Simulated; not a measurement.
# Sn9Cl6Ge, r2SCAN: a self-consistent calculation at fixed positions

Program: an electronic-structure code (development build), plane waves with its own PAW datasets. The cell is a crystal's, with a point defect. It was generated, and needn't be a real material.

## Input

Lengths are in Å, energies in eV and positions fractional. Keys for the starting density, mixing and convergence are left out.

```yaml
crystal:
  lattice:
    - [3.581073, 6.331499, -0.19476]
    - [-3.686484, 6.392358, 0.064422]
    - [-0.206257, -4.311372, 6.766928]
  atoms:
    - { symbol: Sn, position: [0.00414, 0.007342, 0.000887] }
    - { symbol: Sn, position: [0.429657, 0.111354, 0.312236] }
    - { symbol: Sn, position: [0.775067, 0.440699, 0.321336] }
    - { symbol: Sn, position: [0.108858, 0.782048, 0.337676] }
    - { symbol: Sn, position: [0.560515, 0.892015, 0.666148] }
    - { symbol: Sn, position: [0.209908, 0.574252, 0.670885] }
    - { symbol: Sn, position: [0.894033, 0.208394, 0.656463] }
    - { symbol: Sn, position: [0.336477, 0.334455, 0.998286] }
    - { symbol: Sn, position: [0.667799, 0.678446, 0.016261] }
    - { symbol: Cl, position: [0.405807, 0.763136, 0.249287] }
    - { symbol: Cl, position: [0.08052, 0.403369, 0.247001] }
    - { symbol: Cl, position: [0.787465, 0.077173, 0.24952] }
    - { symbol: Cl, position: [0.59961, 0.236348, 0.758963] }
    - { symbol: Cl, position: [0.924871, 0.607067, 0.751183] }
    - { symbol: Cl, position: [0.219586, 0.912135, 0.752893] }
    - { symbol: Ge, position: [0.61894, 0.522701, 0.55015] }
kpoints:
  mp_grid: { grid: [3, 3, 3], shift: [0.5, 0.0, 0.0] }
magnetization:
  spin_polarized: false
scf:
  occupations: { method: fermi_dirac }
  lower_state_search: "off"
hamiltonian:
  pseudopotentials: { kind: paw }
  xc: r2scan
total_charge: 1
basis:
  ecutwfc: 500
```

## Result

- Free energy: -65145.1308 eV per cell, -4071.5707 eV per atom (its zero depends on the PAW datasets)
- Energy extrapolated to zero smearing: -65144.9948 eV per cell
- Valence electrons: 181
- k-points at the start of the run: 14
- Spin: not polarised

Electrons near each atom are the smooth valence density's integral over a sphere (radii in Å: Sn 1.40, Cl 1.28, Ge 1.40). The spheres may overlap, only waves up to 11 Å⁻¹ are summed, and the values aren't ionic charges.

| Atom | Electrons |
|---|---|
| Sn 1 | 12.18 |
| Sn 2 | 12.39 |
| Sn 3 | 12.59 |
| Sn 4 | 12.44 |
| Sn 5 | 12.54 |
| Sn 6 | 12.47 |
| Sn 7 | 12.54 |
| Sn 8 | 12.13 |
| Sn 9 | 12.13 |
| Cl 10 | 6.49 |
| Cl 11 | 6.51 |
| Cl 12 | 6.53 |
| Cl 13 | 6.43 |
| Cl 14 | 6.64 |
| Cl 15 | 6.55 |
| Ge 16 | 13.81 |

Long-wave Fourier components of the smooth valence density, as its integral over the cell times exp(-iG·r), in electrons:

| h k l | d, Å | Re | Im |
|---|---|---|---|
| 0 0 1 | 6.710 | -10.0 | 1.50 |
| 0 1 0 | 6.148 | -8.01 | 3.33 |
| 1 1 -1 | 6.103 | -6.60 | 5.26 |
| 1 0 0 | 5.853 | -4.76 | 7.64 |
| 1 0 -1 | 5.493 | 8.28 | -6.90 |
| 1 1 0 | 5.325 | 9.96 | -9.20 |
| 0 1 -1 | 5.248 | 13.9 | -0.70 |
| 0 1 1 | 4.048 | 7.57 | -5.32 |
| 1 1 -2 | 3.988 | 13.3 | -5.64 |
| 1 0 1 | 3.788 | 3.17 | -8.34 |
| 1 2 -1 | 3.689 | -3.82 | -7.94 |
| 2 1 -1 | 3.632 | -12.5 | -11.4 |
| 1 -1 0 | 3.626 | -2.46 | -6.30 |
| 1 0 -2 | 3.502 | -13.9 | 0.94 |

This state isn't known to be the ground state.
